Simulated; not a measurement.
# Pb2Pt4O8, r2SCAN: a self-consistent calculation at fixed positions

Program: an electronic-structure code (development build), plane waves with its own PAW datasets. The cell is a known structure type with other elements put in, at an estimated volume, with no exact symmetry. It was generated, and needn't be a real material.

## Input

Lengths are in Å, energies in eV and positions fractional. Keys for the starting density, mixing and convergence are left out.

```yaml
crystal:
  lattice:
    - [6.13930564, -0.1161424, -0.03797955]
    - [-2.96090013, 5.9579743, 0.19786736]
    - [-1.7961785, -1.3964515, 5.07135487]
  atoms:
    - { symbol: Pb, position: [0.737187, 0.865108, 0.115911] }
    - { symbol: Pb, position: [0.225439, 0.115784, 0.853884] }
    - { symbol: Pt, position: [0.003452, 0.484226, 0.522236] }
    - { symbol: Pt, position: [0.491331, 0.980955, 0.50084] }
    - { symbol: Pt, position: [0.010478, 0.516855, 0.991211] }
    - { symbol: Pt, position: [0.517513, 0.531195, 0.520951] }
    - { symbol: O, position: [0.588655, 0.284211, 0.325122] }
    - { symbol: O, position: [0.375358, 0.713019, 0.689183] }
    - { symbol: O, position: [0.31604, 0.445054, 0.119954] }
    - { symbol: O, position: [0.656318, 0.501268, 0.875366] }
    - { symbol: O, position: [0.185607, 0.862224, 0.192998] }
    - { symbol: O, position: [0.855735, 0.17692, 0.845446] }
    - { symbol: O, position: [0.139821, 0.278615, 0.484984] }
    - { symbol: O, position: [0.865815, 0.701162, 0.532851] }
kpoints:
  mp_grid: { grid: [4, 3, 4], shift: [0.5, 0.5, 0.5] }
magnetization:
  spin_polarized: false
scf:
  occupations: { method: fermi_dirac }
  lower_state_search: "off"
hamiltonian:
  pseudopotentials: { kind: paw }
  xc: r2scan
basis:
  ecutwfc: 500
```

## Result

- Free energy: -78525.3134 eV per cell, -5608.9510 eV per atom (its zero depends on the PAW datasets)
- Energy extrapolated to zero smearing: -78525.2349 eV per cell
- Valence electrons: 148
- k-points at the start of the run: 24
- Spin: not polarised

Electrons near each atom are the smooth valence density's integral over a sphere (radii in Å: Pb 1.40, Pt 1.40, O 0.95). The spheres may overlap, only waves up to 11 Å⁻¹ are summed, and the values aren't ionic charges.

| Atom | Electrons |
|---|---|
| Pb 1 | 11.80 |
| Pb 2 | 11.86 |
| Pt 3 | 17.50 |
| Pt 4 | 17.19 |
| Pt 5 | 17.20 |
| Pt 6 | 17.49 |
| O 7 | 5.57 |
| O 8 | 5.74 |
| O 9 | 5.67 |
| O 10 | 5.72 |
| O 11 | 5.71 |
| O 12 | 5.65 |
| O 13 | 5.71 |
| O 14 | 5.77 |

Long-wave Fourier components of the smooth valence density, as the integral over the cell of the density times exp(-iG·r), in electrons:

| h k l | d, Å | Re | Im |
|---|---|---|---|
| 0 1 0 | 5.727 | -24.1 | 3.02 |
| 1 -1 0 | 5.346 | -10.2 | 2.84 |
| 0 0 1 | 5.101 | -17.0 | 6.54 |
| 1 0 0 | 5.006 | -0.10 | -2.67 |
| 1 0 -1 | 4.589 | 18.9 | -3.13 |
| 0 1 -1 | 4.373 | 1.78 | 2.93 |
| 1 -1 -1 | 4.111 | 8.37 | -0.69 |
| 0 1 1 | 3.419 | 10.5 | -5.95 |
| 1 -1 1 | 3.377 | 5.95 | -1.25 |
| 1 -2 0 | 3.314 | 0.89 | 0.82 |
| 1 1 -1 | 3.215 | -14.1 | 5.66 |
| 1 1 0 | 3.075 | -22.1 | -7.09 |
| 1 0 1 | 3.026 | 20.6 | 3.29 |
| 2 -1 -1 | 2.979 | -25.4 | -0.42 |

This state isn't known to be the ground state.
